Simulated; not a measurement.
# S2KCr, r2SCAN: a self-consistent calculation at fixed positions

Program: an electronic-structure code (development build), plane waves with its own PAW datasets. The cell is strained, with displaced atoms. It was generated, and needn't be a real material.

## Input

Lengths are in Å, energies in eV and positions fractional. Keys for the starting density, mixing and convergence are left out.

```yaml
crystal:
  lattice:
    - [3.581149, 0.084463, -0.03675]
    - [-1.717427, 2.973511, 0.086945]
    - [-0.12041, -1.856134, 7.176863]
  atoms:
    - { symbol: S, position: [0.399228, 0.488704, 0.84349] }
    - { symbol: S, position: [0.771955, 0.433883, 0.136085] }
    - { symbol: K, position: [0.474789, 0.00564, 0.508962] }
    - { symbol: Cr, position: [0.003399, 0.939804, 0.988966] }
kpoints:
  mp_grid: { grid: [6, 6, 3], shift: [0.0, 0.5, 0.0] }
magnetization:
  spin_polarized: true
scf:
  occupations: { method: fermi_dirac }
hamiltonian:
  pseudopotentials: { kind: paw }
  xc: r2scan
basis:
  ecutwfc: 500
```

## Result

- Free energy: -6739.5221 eV per cell, -1684.8805 eV per atom (its zero depends on the PAW datasets)
- Energy extrapolated to zero smearing: -6739.5216 eV per cell
- Valence electrons: 35
- k-points at the start of the run: 54
- Spin: collinear
- Total spin moment of the cell: about 3.0 μB

Electrons near each atom are the smooth valence density's integral over a sphere (radii in Å: S 1.32, K 1.40, Cr 1.40). The spheres may overlap, only waves up to 11 Å⁻¹ are summed, and the values aren't ionic charges. The spin moments are the program's own, from other spheres that don't overlap.

| Atom | Electrons | Spin moment, μB |
|---|---|---|
| S 1 | 5.76 | 0.00 |
| S 2 | 5.69 | -0.03 |
| K 3 | 7.88 | 0.01 |
| Cr 4 | 14.14 | 2.38 |

Long-wave Fourier components of the smooth valence density, as the integral over the cell of the density times exp(-iG·r), in electrons:

| h k l | d, Å | Re | Im |
|---|---|---|---|
| 0 0 1 | 7.216 | 11.4 | 1.75 |
| 0 0 2 | 3.608 | 14.0 | 0.54 |
| 1 0 0 | 3.112 | 2.53 | 0.08 |
| 1 0 -1 | 3.015 | 10.0 | 3.30 |
| 1 -1 0 | 3.000 | 4.55 | -5.47 |
| 0 1 -1 | 2.964 | 1.50 | 2.33 |
| 0 1 0 | 2.935 | 8.55 | 2.05 |
| 1 -1 1 | 2.872 | 11.0 | -0.16 |
| 1 0 1 | 2.723 | 15.4 | -0.15 |
| 1 -1 -1 | 2.679 | 14.8 | -5.76 |
| 0 1 -2 | 2.582 | 14.2 | 2.53 |
| 1 0 -2 | 2.538 | 1.86 | -0.56 |
| 0 1 1 | 2.526 | 0.72 | 3.16 |
| 1 -1 2 | 2.427 | 1.10 | -0.33 |

This state isn't known to be the ground state.
